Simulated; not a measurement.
# Sn2Se4Sb, r2SCAN: a self-consistent calculation at fixed positions

Program: an electronic-structure code (development build), plane waves with its own PAW datasets. The cell is a known structure type with other elements put in, then strained and with its atoms displaced. It was generated, and needn't be a real material.

## Input

Lengths are in Å, energies in eV and positions fractional. Keys for the starting density, mixing and convergence are left out.

```yaml
crystal:
  lattice:
    - [-0.089876, 5.854781, 0.043763]
    - [5.820663, -0.089876, 0.050382]
    - [2.817877, 2.841178, -5.484779]
  atoms:
    - { symbol: Sn, position: [0.747793, 0.260825, 0.519886] }
    - { symbol: Se, position: [0.38533, 0.428166, 0.735675] }
    - { symbol: Se, position: [0.622452, 0.119169, 0.257317] }
    - { symbol: Se, position: [0.891801, 0.868925, 0.776943] }
    - { symbol: Se, position: [0.2002, 0.690618, 0.185619] }
    - { symbol: Sn, position: [0.552855, 0.500428, 0.966437] }
    - { symbol: Sb, position: [0.975433, 0.028855, 0.030523] }
kpoints:
  mp_grid: { grid: [4, 4, 3], shift: [0.0, 0.5, 0.5] }
magnetization:
  spin_polarized: false
scf:
  occupations: { method: fermi_dirac }
  lower_state_search: "off"
hamiltonian:
  pseudopotentials: { kind: paw }
  xc: r2scan
basis:
  ecutwfc: 500
```

## Result

- Free energy: -40485.2558 eV per cell, -5783.6080 eV per atom (its zero depends on the PAW datasets)
- Energy extrapolated to zero smearing: -40485.2120 eV per cell
- Valence electrons: 107
- k-points at the start of the run: 24
- Spin: not polarised

Electrons near each atom are the smooth valence density's integral over a sphere (radii in Å: Sn 1.40, Se 1.40, Sb 1.40). The spheres may overlap, only waves up to 11 Å⁻¹ are summed, and the values aren't ionic charges.

| Atom | Electrons |
|---|---|
| Sn 1 | 12.32 |
| Se 2 | 15.29 |
| Se 3 | 15.43 |
| Se 4 | 15.30 |
| Se 5 | 15.12 |
| Sn 6 | 12.61 |
| Sb 7 | 13.44 |

Long-wave Fourier components of the smooth valence density, as its integral over the cell times exp(-iG·r), in electrons:

| h k l | d, Å | Re | Im |
|---|---|---|---|
| 0 0 1 | 5.531 | 18.0 | 2.36 |
| 1 0 0 | 5.206 | -4.06 | 12.7 |
| 0 1 0 | 5.187 | 1.89 | -5.64 |
| 1 0 1 | 5.140 | 2.52 | -7.32 |
| 0 1 1 | 5.112 | 1.19 | 3.42 |
| 1 -1 0 | 4.191 | 9.12 | 2.14 |
| 1 1 1 | 4.064 | 10.1 | -0.70 |
| 1 -1 1 | 3.343 | 23.5 | 44.6 |
| 1 -1 -1 | 3.338 | 21.9 | -43.1 |
| 1 1 0 | 3.311 | 40.3 | 37.5 |
| 1 1 2 | 3.239 | 17.1 | -50.3 |
| 1 0 -1 | 3.141 | 8.11 | -8.67 |
| 0 1 -1 | 3.139 | 1.95 | 23.5 |
| 1 0 2 | 3.098 | -3.79 | 6.66 |

This state isn't known to be the ground state.
